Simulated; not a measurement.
# Cl6Cs2Co2, a composed functional: a self-consistent calculation at fixed positions

Program: an electronic-structure code (development build), plane waves with its own PAW datasets. The cell is a known structure type with other elements put in, then strained and with its atoms displaced. It was generated, and needn't be a real material.

## Input

Lengths are in Å, energies in eV and positions fractional. Keys for the starting density, mixing and convergence are left out.

```yaml
crystal:
  lattice:
    - [-0.01589, 7.09359, -0.008534]
    - [7.161246, -0.01589, -0.128359]
    - [3.668863, 3.545245, -5.374531]
  atoms:
    - { symbol: Cl, position: [0.227332, 0.203757, 0.990376] }
    - { symbol: Cl, position: [0.206159, 0.789977, 0.025723] }
    - { symbol: Cl, position: [0.795188, 0.771045, 0.010261] }
    - { symbol: Cl, position: [0.796196, 0.210655, 0.018207] }
    - { symbol: Cs, position: [0.744107, 0.246995, 0.493667] }
    - { symbol: Cs, position: [0.226249, 0.72205, 0.500796] }
    - { symbol: Co, position: [0.528902, 0.516491, 0.982293] }
    - { symbol: Co, position: [0.040327, 0.012624, 0.942147] }
    - { symbol: Cl, position: [0.295256, 0.336668, 0.396218] }
    - { symbol: Cl, position: [0.6917, 0.688468, 0.594432] }
kpoints:
  mp_grid: { grid: [3, 3, 4], shift: [0.0, 0.5, 0.5] }
magnetization:
  spin_polarized: false
scf:
  occupations: { method: gaussian, width: 0.0252 }
  lower_state_search: "off"
hamiltonian:
  pseudopotentials: { kind: paw }
  xc: { exchange: pbe, correlation: lyp }
basis:
  ecutwfc: 420
```

## Result

- Free energy: -28079.3429 eV per cell, -2807.9343 eV per atom (its zero depends on the PAW datasets)
- Energy extrapolated to zero smearing: -28079.3396 eV per cell
- Valence electrons: 94
- k-points at the start of the run: 18
- Spin: not polarised

Electrons near each atom are the smooth valence density's integral over a sphere (radii in Å: Cl 1.28, Cs 1.40, Co 1.39). The spheres may overlap, only waves up to 11 Å⁻¹ are summed, and the values aren't ionic charges.

| Atom | Electrons |
|---|---|
| Cl 1 | 6.26 |
| Cl 2 | 6.38 |
| Cl 3 | 6.28 |
| Cl 4 | 6.21 |
| Cs 5 | 6.68 |
| Cs 6 | 6.68 |
| Co 7 | 16.40 |
| Co 8 | 17.12 |
| Cl 9 | 6.26 |
| Cl 10 | 6.31 |

Long-wave Fourier components of the smooth valence density, as its integral over the cell times exp(-iG·r), in electrons:

| h k l | d, Å | Re | Im |
|---|---|---|---|
| 0 1 1 | 6.035 | 4.64 | 4.13 |
| 1 0 1 | 5.903 | 2.27 | 1.81 |
| 1 0 0 | 5.890 | 2.50 | -1.36 |
| 0 1 0 | 5.836 | -0.87 | 0.86 |
| 0 0 1 | 5.303 | 30.3 | 4.98 |
| 1 -1 0 | 5.050 | 30.2 | -3.99 |
| 1 1 1 | 5.027 | 30.3 | -6.29 |
| 1 -1 -1 | 3.701 | 26.9 | -12.8 |
| 1 1 2 | 3.699 | 27.3 | 3.57 |
| 1 -1 1 | 3.615 | 29.8 | 1.94 |
| 1 1 0 | 3.600 | 28.2 | -6.60 |
| 0 2 1 | 3.579 | 27.7 | 1.93 |
| 2 0 1 | 3.547 | 27.9 | -0.55 |
| 0 1 2 | 3.216 | 7.50 | 5.65 |

This state isn't known to be the ground state.
